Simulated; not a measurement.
# ErSb, HSE06: a self-consistent calculation at fixed positions

Program: an electronic-structure code (development build), plane waves with its own PAW datasets. The cell is a known structure type with other elements put in, at an estimated volume. It was generated, and needn't be a real material.

## Input

Lengths are in Å, energies in eV and positions fractional. Keys for the starting density, mixing and convergence are left out.

```yaml
crystal:
  lattice:
    - [0.0, 2.962195, 2.962195]
    - [2.962195, 0.0, 2.962195]
    - [2.962195, 2.962195, 0.0]
  atoms:
    - { symbol: Er, position: [0.0, 0.0, 0.0], spin: 3.0 }
    - { symbol: Sb, position: [0.5, 0.5, 0.5], spin: 0.0 }
kpoints:
  mp_grid: { grid: [5, 5, 5], shift: [0, 0, 0] }
magnetization:
  spin_polarized: true
scf:
  occupations: { method: fermi_dirac, width: 0.0549 }
hamiltonian:
  pseudopotentials: { kind: paw }
  xc: hse06
basis:
  ecutwfc: 420
```

## Result

- Free energy: -18578.4158 eV per cell, -9289.2079 eV per atom (its zero depends on the PAW datasets)
- Energy extrapolated to zero smearing: -18578.4136 eV per cell
- Valence electrons: 37
- k-points at the start of the run: 10
- Spin: collinear
- Total spin moment of the cell: about 3.0 μB

Electrons near each atom are the smooth valence density's integral over a sphere (radii in Å: Er 1.40, Sb 1.40). The spheres may overlap, only waves up to 11 Å⁻¹ are summed, and the values aren't ionic charges. The spin moments are the program's own, from other spheres that don't overlap.

| Atom | Electrons | Spin moment, μB |
|---|---|---|
| Er 1 | 19.84 | 3.02 |
| Sb 2 | 13.46 | -0.03 |

Long-wave Fourier components of the smooth valence density, as its integral over the cell times exp(-iG·r), in electrons:

| h k l | d, Å | Re | Im |
|---|---|---|---|
| 0 0 1 | 3.420 | 5.57 | 0.00 |
| 0 1 0 | 3.420 | 5.58 | 0.00 |
| 1 0 0 | 3.420 | 5.58 | 0.00 |
| 1 1 1 | 3.420 | 5.58 | 0.00 |
| 0 1 1 | 2.962 | 23.0 | 0.00 |
| 1 0 1 | 2.962 | 23.0 | 0.00 |
| 1 1 0 | 2.962 | 23.0 | 0.00 |
| 0 1 -1 | 2.095 | 16.8 | 0.00 |
| 1 0 -1 | 2.095 | 16.8 | 0.00 |
| 1 1 2 | 2.095 | 16.8 | 0.00 |
| 1 2 1 | 2.095 | 16.8 | 0.00 |
| 1 -1 0 | 2.095 | 16.8 | 0.00 |
| 2 1 1 | 2.095 | 16.8 | 0.00 |
| 0 1 2 | 1.786 | 3.79 | 0.00 |

This state isn't known to be the ground state. A hybrid can settle in a wrong state on a partly filled d or f shell, so these values are doubtful.
